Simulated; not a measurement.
# Se4SnCdCu2, PBEsol: a self-consistent calculation at fixed positions

Program: an electronic-structure code (development build), plane waves with its own PAW datasets. The cell is strained, with displaced atoms. It was generated, and needn't be a real material.

## Input

Lengths are in Å, energies in eV and positions fractional. Keys for the starting density, mixing and convergence are left out.

```yaml
crystal:
  lattice:
    - [-0.009884, 5.770299, 0.000837]
    - [5.71713, -0.009884, 0.003218]
    - [2.850478, 2.879389, -5.591965]
  atoms:
    - { symbol: Se, position: [0.39293, 0.408225, 0.730158] }
    - { symbol: Se, position: [0.600788, 0.108692, 0.285123] }
    - { symbol: Se, position: [0.868603, 0.885241, 0.727613] }
    - { symbol: Se, position: [0.134591, 0.600158, 0.273124] }
    - { symbol: Sn, position: [0.504212, 0.513398, 0.99715] }
    - { symbol: Cd, position: [0.987567, 0.998684, 0.999345] }
    - { symbol: Cu, position: [0.754121, 0.244393, 0.501675], spin: 1, spin_axis: [-0.28179, 0.67696, -0.67995] }
    - { symbol: Cu, position: [0.247858, 0.754008, 0.496306], spin: 1, spin_axis: [-0.73137, -0.30759, 0.60868] }
kpoints:
  mp_grid: { grid: [4, 4, 3], shift: [0.0, 0.0, 0.0] }
magnetization:
  noncollinear: true
  spin_orbit: false
scf:
  occupations: { method: fermi_dirac, width: 0.0747 }
hamiltonian:
  pseudopotentials: { kind: paw }
  xc: pbesol
basis:
  ecutwfc: 420
```

## Result

- Free energy: -49010.4454 eV per cell, -6126.3057 eV per atom (its zero depends on the PAW datasets)
- Energy extrapolated to zero smearing: -49010.4407 eV per cell
- Valence electrons: 136
- k-points at the start of the run: 26
- Spin: spinor wavefunctions, with every site's spin moment under 0.01 μB

Electrons near each atom are the smooth valence density's integral over a sphere (radii in Å: Se 1.40, Sn 1.40, Cd 1.40, Cu 1.40). The spheres may overlap, only waves up to 11 Å⁻¹ are summed, and the values aren't ionic charges.

| Atom | Electrons |
|---|---|
| Se 1 | 15.14 |
| Se 2 | 15.13 |
| Se 3 | 15.24 |
| Se 4 | 15.19 |
| Sn 5 | 12.49 |
| Cd 6 | 18.80 |
| Cu 7 | 18.65 |
| Cu 8 | 18.68 |

Long-wave Fourier components of the smooth valence density, as its integral over the cell times exp(-iG·r), in electrons:

| h k l | d, Å | Re | Im |
|---|---|---|---|
| 0 0 1 | 5.594 | -14.7 | 0.28 |
| 1 0 0 | 5.129 | 3.15 | 0.99 |
| 1 0 1 | 5.128 | 2.02 | 1.19 |
| 0 1 0 | 5.093 | 5.37 | 2.06 |
| 0 1 1 | 5.089 | 2.76 | 0.69 |
| 1 -1 0 | 4.068 | -6.65 | 6.71 |
| 1 1 1 | 4.054 | -6.63 | 1.15 |
| 1 -1 1 | 3.291 | 53.8 | 46.1 |
| 1 -1 -1 | 3.289 | 54.7 | -44.8 |
| 1 1 0 | 3.284 | 53.0 | 45.2 |
| 1 1 2 | 3.281 | 50.8 | -44.1 |
| 1 0 -1 | 3.132 | 9.36 | 0.59 |
| 1 0 2 | 3.132 | 9.38 | 0.35 |
| 0 1 -1 | 3.125 | 5.16 | 1.73 |

This state isn't known to be the ground state.
